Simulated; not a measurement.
# Zn4Sc2, PBE: a self-consistent calculation at fixed positions

Program: an electronic-structure code (development build), plane waves with its own PAW datasets. The cell is a known structure type with other elements put in, at an estimated volume. It was generated, and needn't be a real material.

## Input

Lengths are in Å, energies in eV and positions fractional. Keys for the starting density, mixing and convergence are left out.

```yaml
crystal:
  lattice:
    - [-2.164491, 3.392973, 3.70937]
    - [4.328982, 0.0, 0.0]
    - [2.164491, 3.392973, -3.70937]
  atoms:
    - { symbol: Zn, position: [0.205, 0.167, 0.871] }
    - { symbol: Zn, position: [0.629, 0.167, 0.295] }
    - { symbol: Zn, position: [0.795, 0.833, 0.129] }
    - { symbol: Zn, position: [0.371, 0.833, 0.705] }
    - { symbol: Sc, position: [0.81, 0.56, 0.69] }
    - { symbol: Sc, position: [0.19, 0.44, 0.31] }
kpoints:
  mp_grid: { grid: [4, 5, 4], shift: [0.5, 0.0, 0.5] }
magnetization:
  spin_polarized: false
scf:
  occupations: { method: fermi_dirac }
  lower_state_search: "off"
hamiltonian:
  pseudopotentials: { kind: paw }
  xc: pbe
basis:
  ecutwfc: 420
```

## Result

- Free energy: -17549.7329 eV per cell, -2924.9555 eV per atom (its zero depends on the PAW datasets)
- Energy extrapolated to zero smearing: -17549.6529 eV per cell
- Valence electrons: 70
- k-points at the start of the run: 26
- Spin: not polarised

Electrons near each atom are the smooth valence density's integral over a sphere (radii in Å: Zn 1.40, Sc 1.40). The spheres may overlap, only waves up to 11 Å⁻¹ are summed, and the values aren't ionic charges.

| Atom | Electrons |
|---|---|
| Zn 1 | 11.44 |
| Zn 2 | 11.44 |
| Zn 3 | 11.44 |
| Zn 4 | 11.44 |
| Sc 5 | 9.41 |
| Sc 6 | 9.41 |

Long-wave Fourier components of the smooth valence density, as the integral over the cell of the density times exp(-iG·r), in electrons:

| h k l | d, Å | Re | Im |
|---|---|---|---|
| 0 0 1 | 5.007 | 2.11 | 0.00 |
| 1 0 0 | 5.007 | -2.11 | 0.00 |
| 0 1 0 | 3.739 | 5.00 | 0.00 |
| 1 -1 -1 | 3.739 | 5.00 | 0.00 |
| 1 0 -1 | 3.709 | -8.18 | 0.00 |
| 1 0 1 | 3.393 | 18.3 | 0.00 |
| 0 1 -1 | 2.602 | 13.8 | 0.00 |
| 1 1 0 | 2.602 | -13.8 | 0.00 |
| 1 -1 -2 | 2.602 | 13.8 | 0.00 |
| 2 -1 -1 | 2.602 | -13.8 | 0.00 |
| 0 1 2 | 2.513 | 23.2 | 0.00 |
| 1 1 1 | 2.513 | 23.2 | 0.00 |
| 1 -1 1 | 2.513 | 23.2 | 0.00 |
| 2 -1 0 | 2.513 | 23.2 | 0.00 |

This state isn't known to be the ground state.
